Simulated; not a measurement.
# Se2Mo, B3LYP: a self-consistent calculation at fixed positions

Program: an electronic-structure code (development build), plane waves with its own PAW datasets. The cell is strained, with displaced atoms. It was generated, and needn't be a real material.

## Input

Lengths are in Å, energies in eV and positions fractional. Keys for the starting density, mixing and convergence are left out.

```yaml
crystal:
  lattice:
    - [3.359206, -0.038973, 0.010524]
    - [-1.713355, 2.838362, 0.03485]
    - [-1.670189, 1.050059, 6.458731]
  atoms:
    - { symbol: Se, position: [0.778164, 0.270131, 0.238619] }
    - { symbol: Mo, position: [0.327451, 0.667926, 0.003957] }
    - { symbol: Se, position: [0.617388, 0.415681, 0.761446] }
kpoints:
  mp_grid: { grid: [4, 4, 2], shift: [0, 0, 0] }
magnetization:
  spin_polarized: false
scf:
  occupations: { method: fermi_dirac }
hamiltonian:
  pseudopotentials: { kind: paw }
  xc: b3lyp
basis:
  ecutwfc: 420
```

## Result

The hybrid ran on the mesh above. Its free energy and density were then corrected to a 6×6×3 mesh, by adding the change that a BLYP run showed between the two meshes.

- Free energy: -15926.9226 eV per cell, -5308.9742 eV per atom (its zero depends on the PAW datasets)
- Valence electrons: 46
- k-points at the start of the run: 20
- Spin: not polarised

Electrons near each atom are the smooth valence density's integral over a sphere (radii in Å: Se 1.40, Mo 1.40). The spheres may overlap, only waves up to 11 Å⁻¹ are summed, and the values aren't ionic charges.

| Atom | Electrons |
|---|---|
| Se 1 | 15.40 |
| Mo 2 | 13.06 |
| Se 3 | 15.33 |

Long-wave Fourier components of the smooth valence density, as its integral over the cell times exp(-iG·r), in electrons:

| h k l | d, Å | Re | Im |
|---|---|---|---|
| 0 0 1 | 6.449 | 14.1 | -0.30 |
| 0 0 2 | 3.224 | -14.2 | -0.40 |
| 1 -1 -1 | 2.887 | -15.4 | -8.32 |
| 1 0 0 | 2.833 | -9.35 | 11.0 |
| 1 -1 0 | 2.785 | -11.1 | -3.37 |
| 0 1 0 | 2.777 | -13.8 | -9.35 |
| 0 1 1 | 2.726 | -8.97 | -2.48 |
| 1 0 -1 | 2.724 | -6.67 | 4.33 |
| 1 -1 -2 | 2.507 | 1.65 | 11.8 |
| 1 0 1 | 2.481 | -0.37 | -12.9 |
| 0 1 -1 | 2.405 | 0.86 | 10.8 |
| 1 -1 1 | 2.319 | 5.67 | 15.7 |
| 0 1 2 | 2.309 | 5.69 | 17.2 |
| 1 0 -2 | 2.276 | 2.31 | -18.2 |

This state isn't known to be the ground state.
